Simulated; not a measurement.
# Os4P8, r2SCAN: a self-consistent calculation at fixed positions

Program: an electronic-structure code (development build), plane waves with its own PAW datasets. The cell is a slab in vacuum. It was generated, and needn't be a real material.

## Input

Lengths are in Å, energies in eV and positions fractional. Keys for the starting density, mixing and convergence are left out.

```yaml
crystal:
  lattice:
    - [2.908459, 0.0, 0.0]
    - [-0.213249, 5.248199, 0.0]
    - [0.0, 0.0, 21.981788]
  atoms:
    - { symbol: Os, position: [0.999699, 0.033343, 0.205936] }
    - { symbol: Os, position: [0.045151, 0.069686, 0.486331] }
    - { symbol: Os, position: [0.486493, 0.498936, 0.076383] }
    - { symbol: Os, position: [0.518113, 0.530802, 0.344625] }
    - { symbol: P, position: [0.029111, 0.159291, 0.033679] }
    - { symbol: P, position: [0.028346, 0.224442, 0.304145] }
    - { symbol: P, position: [0.007096, 0.823512, 0.11065] }
    - { symbol: P, position: [0.071519, 0.879777, 0.382852] }
    - { symbol: P, position: [0.518658, 0.680005, 0.245011] }
    - { symbol: P, position: [0.519833, 0.734, 0.523407] }
    - { symbol: P, position: [0.533049, 0.364313, 0.170809] }
    - { symbol: P, position: [0.564662, 0.387436, 0.447364] }
kpoints:
  mp_grid: { grid: [6, 4, 1], shift: [0.5, 0.0, 0.0] }
magnetization:
  spin_polarized: false
scf:
  occupations: { method: gaussian, width: 0.2255 }
  lower_state_search: "off"
hamiltonian:
  pseudopotentials: { kind: paw }
  xc: r2scan
basis:
  ecutwfc: 500
```

## Result

- Free energy: -51665.3537 eV per cell, -4305.4461 eV per atom (its zero depends on the PAW datasets)
- Energy extrapolated to zero smearing: -51665.3340 eV per cell
- Valence electrons: 104
- k-points at the start of the run: 12
- Spin: not polarised

Electrons near each atom are the smooth valence density's integral over a sphere (radii in Å: Os 1.40, P 1.39). The spheres may overlap, only waves up to 11 Å⁻¹ are summed, and the values aren't ionic charges.

| Atom | Electrons |
|---|---|
| Os 1 | 15.21 |
| Os 2 | 15.03 |
| Os 3 | 15.22 |
| Os 4 | 15.31 |
| P 5 | 4.46 |
| P 6 | 4.94 |
| P 7 | 4.93 |
| P 8 | 4.56 |
| P 9 | 4.84 |
| P 10 | 4.50 |
| P 11 | 5.15 |
| P 12 | 4.88 |

Long-wave Fourier components of the smooth valence density, as the integral over the cell of the density times exp(-iG·r), in electrons:

| h k l | d, Å | Re | Im |
|---|---|---|---|
| 0 0 1 | 21.982 | -9.96 | -59.1 |
| 0 0 2 | 10.991 | 7.96 | -5.36 |
| 0 0 3 | 7.327 | -11.9 | -15.8 |
| 0 0 4 | 5.495 | 6.45 | -6.80 |
| 0 1 0 | 5.248 | -1.46 | -5.00 |
| 0 1 1 | 5.105 | -11.5 | 3.57 |
| 0 1 -1 | 5.105 | -8.00 | -4.35 |
| 0 1 2 | 4.736 | -0.59 | -8.03 |
| 0 1 -2 | 4.736 | 0.94 | 1.23 |
| 0 0 5 | 4.396 | -11.7 | -4.82 |
| 0 1 3 | 4.267 | -26.8 | 20.7 |
| 0 1 -3 | 4.267 | -25.3 | -11.5 |
| 0 1 4 | 3.795 | 29.2 | 18.3 |
| 0 1 -4 | 3.795 | 17.1 | -34.2 |

This state isn't known to be the ground state.
